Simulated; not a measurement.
# CrO2Li, PBE: a self-consistent calculation at fixed positions

Program: an electronic-structure code (development build), plane waves with its own PAW datasets. The cell is a crystal's, with a point defect. It was generated, and needn't be a real material.

## Input

Lengths are in Å, energies in eV and positions fractional. Keys for the starting density, mixing and convergence are left out.

```yaml
crystal:
  lattice:
    - [2.930429, 0.038014, 0.12081]
    - [-1.432293, 2.549222, -0.174681]
    - [0.178377, -1.930952, 5.107643]
  atoms:
    - { symbol: Cr, position: [0.274389, 0.46214, 0.711473] }
    - { symbol: O, position: [0.719534, 0.516687, 0.276212] }
    - { symbol: Li, position: [0.003186, 0.97753, 0.987126] }
    - { symbol: O, position: [0.498232, 0.976792, 0.499294] }
kpoints:
  mp_grid: { grid: [7, 7, 4], shift: [0.0, 0.0, 0.0] }
magnetization:
  spin_polarized: false
scf:
  occupations: { method: fermi_dirac }
  lower_state_search: "off"
hamiltonian:
  pseudopotentials: { kind: paw }
  xc: pbe
basis:
  ecutwfc: 420
```

## Result

- Free energy: -4709.8733 eV per cell, -1177.4683 eV per atom (its zero depends on the PAW datasets)
- Energy extrapolated to zero smearing: -4709.7963 eV per cell
- Valence electrons: 29
- k-points at the start of the run: 99
- Spin: not polarised

Electrons near each atom are the smooth valence density's integral over a sphere (radii in Å: Cr 1.40, O 0.95, Li 1.40). The spheres may overlap, only waves up to 11 Å⁻¹ are summed, and the values aren't ionic charges.

| Atom | Electrons |
|---|---|
| Cr 1 | 13.80 |
| O 2 | 5.39 |
| Li 3 | 3.60 |
| O 4 | 5.56 |

Long-wave Fourier components of the smooth valence density, as the integral over the cell of the density times exp(-iG·r), in electrons:

| h k l | d, Å | Re | Im |
|---|---|---|---|
| 0 0 1 | 5.004 | -6.61 | 6.31 |
| 0 1 -1 | 2.562 | -1.81 | 4.01 |
| 1 0 0 | 2.547 | -4.09 | -4.46 |
| 0 0 2 | 2.502 | -5.54 | -2.36 |
| 1 -1 1 | 2.462 | -6.31 | 0.10 |
| 1 -1 0 | 2.426 | 2.09 | 3.91 |
| 1 0 -1 | 2.413 | -5.41 | 1.69 |
| 0 1 0 | 2.359 | -5.94 | -0.77 |
| 0 1 -2 | 2.209 | 15.1 | -0.69 |
| 1 0 1 | 2.150 | 15.0 | 0.93 |
| 1 -1 2 | 2.042 | -0.78 | -3.41 |
| 1 -1 -1 | 1.981 | 12.3 | -3.31 |
| 1 0 -2 | 1.927 | 3.81 | 2.35 |
| 0 1 1 | 1.867 | 2.29 | -2.92 |

This state isn't known to be the ground state. Spin polarisation was switched off, and a magnetic state may lie much lower.
